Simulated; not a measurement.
# Tb2S4Rb2, PBE: a self-consistent calculation at fixed positions

Program: an electronic-structure code (development build), plane waves with its own PAW datasets. The cell is strained, with displaced atoms. It was generated, and needn't be a real material.

## Input

Lengths are in Å, energies in eV and positions fractional. Keys for the starting density, mixing and convergence are left out.

```yaml
crystal:
  lattice:
    - [6.15889, 3.58702, 0.026078]
    - [-2.039219, 3.563214, 0.00684]
    - [-2.028115, 1.208905, 7.651864]
  atoms:
    - { symbol: Tb, position: [0.250443, 0.183727, 0.54821] }
    - { symbol: Tb, position: [0.768848, 0.885346, 0.46045] }
    - { symbol: S, position: [0.125815, 0.68651, 0.658553] }
    - { symbol: S, position: [0.599769, 0.19093, 0.669936] }
    - { symbol: S, position: [0.368904, 0.782237, 0.331008] }
    - { symbol: S, position: [0.874966, 0.457471, 0.313861] }
    - { symbol: Rb, position: [0.036203, 0.925968, 0.991297] }
    - { symbol: Rb, position: [0.512066, 0.510471, 0.003944] }
kpoints:
  mp_grid: { grid: [3, 5, 3], shift: [0.0, 0.5, 0.5] }
magnetization:
  spin_polarized: true
scf:
  occupations: { method: cold, width: 0.2277 }
hamiltonian:
  pseudopotentials: { kind: paw }
  xc: pbe
basis:
  ecutwfc: 420
```

## Result

- Free energy: -30042.2696 eV per cell, -3755.2837 eV per atom (its zero depends on the PAW datasets)
- Energy extrapolated to zero smearing: -30042.2690 eV per cell
- Valence electrons: 80
- k-points at the start of the run: 23
- Spin: collinear
- Total spin moment of the cell: about -0.1 μB

Electrons near each atom are the smooth valence density's integral over a sphere (radii in Å: Tb 1.40, S 1.32, Rb 1.40). The spheres may overlap, only waves up to 11 Å⁻¹ are summed, and the values aren't ionic charges. The spin moments are the program's own, from other spheres that don't overlap.

| Atom | Electrons | Spin moment, μB |
|---|---|---|
| Tb 1 | 17.02 | -5.78 |
| Tb 2 | 16.82 | 5.78 |
| S 3 | 5.65 | -0.01 |
| S 4 | 5.37 | 0.00 |
| S 5 | 5.30 | -0.03 |
| S 6 | 5.49 | 0.00 |
| Rb 7 | 7.47 | 0.00 |
| Rb 8 | 7.47 | 0.00 |

Long-wave Fourier components of the smooth valence density, as its integral over the cell times exp(-iG·r), in electrons:

| h k l | d, Å | Re | Im |
|---|---|---|---|
| 0 0 1 | 7.653 | -28.1 | 0.66 |
| 1 0 0 | 7.051 | 1.23 | -2.07 |
| 1 0 -1 | 5.610 | -10.7 | 0.60 |
| 1 0 1 | 4.844 | 7.05 | -0.98 |
| 0 1 1 | 3.968 | -6.28 | 6.78 |
| 0 1 0 | 3.962 | 12.3 | 2.16 |
| 0 0 2 | 3.826 | 25.3 | -1.66 |
| 1 0 -2 | 3.590 | 14.9 | -1.99 |
| 2 0 0 | 3.525 | -15.1 | 0.30 |
| 1 1 0 | 3.523 | -6.65 | 6.57 |
| 1 -1 -1 | 3.504 | -12.4 | -6.47 |
| 1 1 1 | 3.414 | 19.7 | -5.46 |
| 2 0 -1 | 3.396 | 20.4 | -5.89 |
| 1 -1 0 | 3.389 | 17.9 | -2.82 |

This state isn't known to be the ground state. An open f shell has many self-consistent states, and a run often ends in a higher one.
